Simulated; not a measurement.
# CaSnB2O5, PBE0: a self-consistent calculation at fixed positions

Program: an electronic-structure code (development build), plane waves with its own PAW datasets. The cell is a crystal's, with a point defect. It was generated, and needn't be a real material.

## Input

Lengths are in Å, energies in eV and positions fractional. Keys for the starting density, mixing and convergence are left out.

```yaml
crystal:
  lattice:
    - [2.331583, 4.189648, 0.141003]
    - [-2.417955, 4.239515, 0.054647]
    - [-2.293884, 1.554422, 5.440614]
  atoms:
    - { symbol: Ca, position: [0.994309, 0.009061, 0.998485] }
    - { symbol: Sn, position: [0.508451, 0.997127, 0.499792] }
    - { symbol: B, position: [0.243085, 0.51838, 0.719067] }
    - { symbol: B, position: [0.756462, 0.486223, 0.277685] }
    - { symbol: O, position: [0.510243, 0.218888, 0.728235] }
    - { symbol: O, position: [0.274797, 0.780319, 0.726565] }
    - { symbol: O, position: [0.938433, 0.55139, 0.732558] }
    - { symbol: O, position: [0.734879, 0.214674, 0.277081] }
    - { symbol: O, position: [0.054258, 0.451772, 0.275012] }
kpoints:
  mp_grid: { grid: [3, 3, 2], shift: [0, 0, 0] }
magnetization:
  spin_polarized: false
scf:
  occupations: { method: gaussian, width: 0.1804 }
hamiltonian:
  pseudopotentials: { kind: paw }
  xc: pbe0
total_charge: -2
basis:
  ecutwfc: 420
```

## Result

The hybrid ran on the mesh above. Its free energy and density were then corrected to a 5×5×4 mesh, by adding the change that a PBE run showed between the two meshes.

- Free energy: -10979.0398 eV per cell, -1219.8933 eV per atom (its zero depends on the PAW datasets)
- Valence electrons: 62
- k-points at the start of the run: 10
- Spin: not polarised

Electrons near each atom are the smooth valence density's integral over a sphere (radii in Å: Ca 1.40, Sn 1.40, B 1.15, O 0.95). The spheres may overlap, only waves up to 11 Å⁻¹ are summed, and the values aren't ionic charges.

| Atom | Electrons |
|---|---|
| Ca 1 | 8.65 |
| Sn 2 | 13.04 |
| B 3 | 5.58 |
| B 4 | 4.55 |
| O 5 | 6.03 |
| O 6 | 6.02 |
| O 7 | 6.01 |
| O 8 | 6.02 |
| O 9 | 6.00 |

Long-wave Fourier components of the smooth valence density, as its integral over the cell times exp(-iG·r), in electrons:

| h k l | d, Å | Re | Im |
|---|---|---|---|
| 0 0 1 | 5.444 | -8.27 | 5.35 |
| 0 1 1 | 4.036 | -9.90 | 1.18 |
| 1 1 0 | 4.032 | -4.20 | 4.68 |
| 1 0 0 | 4.025 | -0.04 | 1.48 |
| 1 1 1 | 3.816 | 11.6 | -1.68 |
| 0 1 0 | 3.730 | 6.32 | -4.55 |
| 1 0 -1 | 3.585 | 6.31 | 4.55 |
| 1 0 1 | 2.973 | 21.1 | -4.72 |
| 0 1 2 | 2.906 | 23.5 | 3.50 |
| 1 1 -1 | 2.865 | 16.6 | -0.53 |
| 0 0 2 | 2.722 | -9.85 | -0.41 |
| 1 1 2 | 2.641 | -0.51 | -3.63 |
| 0 1 -1 | 2.584 | 5.06 | -0.40 |
| 1 0 -2 | 2.489 | -2.32 | -1.39 |

This state isn't known to be the ground state.
